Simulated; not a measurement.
# LaPt3, r2SCAN: a self-consistent calculation at fixed positions

Program: an electronic-structure code (development build), plane waves with its own PAW datasets. The cell is a known structure type with other elements put in, at an estimated volume. It was generated, and needn't be a real material.

## Input

Lengths are in Å, energies in eV and positions fractional. Keys for the starting density, mixing and convergence are left out.

```yaml
crystal:
  lattice:
    - [4.21965, 0.0, 0.0]
    - [0.0, 4.21965, 0.0]
    - [0.0, 0.0, 4.21965]
  atoms:
    - { symbol: La, position: [0.0, 0.0, 0.0] }
    - { symbol: Pt, position: [0.0, 0.5, 0.5] }
    - { symbol: Pt, position: [0.5, 0.0, 0.5] }
    - { symbol: Pt, position: [0.5, 0.5, 0.0] }
kpoints:
  mp_grid: { grid: [4, 4, 4], shift: [0.0, 0.0, 0.0] }
magnetization:
  spin_polarized: false
scf:
  occupations: { method: fermi_dirac }
  lower_state_search: "off"
hamiltonian:
  pseudopotentials: { kind: paw }
  xc: r2scan
basis:
  ecutwfc: 500
```

## Result

- Free energy: -43878.5705 eV per cell, -10969.6426 eV per atom (its zero depends on the PAW datasets)
- Energy extrapolated to zero smearing: -43878.5317 eV per cell
- Valence electrons: 65
- k-points at the start of the run: 10
- Spin: not polarised

Electrons near each atom are the smooth valence density's integral over a sphere (radii in Å: La 1.40, Pt 1.40). The spheres may overlap, only waves up to 11 Å⁻¹ are summed, and the values aren't ionic charges.

| Atom | Electrons |
|---|---|
| La 1 | 8.43 |
| Pt 2 | 16.98 |
| Pt 3 | 16.98 |
| Pt 4 | 16.98 |

Long-wave Fourier components of the smooth valence density, as its integral over the cell times exp(-iG·r), in electrons:

| h k l | d, Å | Re | Im |
|---|---|---|---|
| 0 0 1 | 4.220 | -7.49 | 0.00 |
| 0 1 0 | 4.220 | -7.49 | 0.00 |
| 1 0 0 | 4.220 | -7.49 | 0.00 |
| 0 1 1 | 2.984 | -6.88 | 0.00 |
| 0 1 -1 | 2.984 | -6.88 | 0.00 |
| 1 0 1 | 2.984 | -6.88 | 0.00 |
| 1 0 -1 | 2.984 | -6.88 | 0.00 |
| 1 1 0 | 2.984 | -6.88 | 0.00 |
| 1 -1 0 | 2.984 | -6.88 | 0.00 |
| 1 1 1 | 2.436 | 28.5 | 0.00 |
| 1 1 -1 | 2.436 | 28.5 | 0.00 |
| 1 -1 1 | 2.436 | 28.5 | 0.00 |
| 1 -1 -1 | 2.436 | 28.5 | 0.00 |
| 0 0 2 | 2.110 | 22.7 | 0.00 |

This state isn't known to be the ground state.
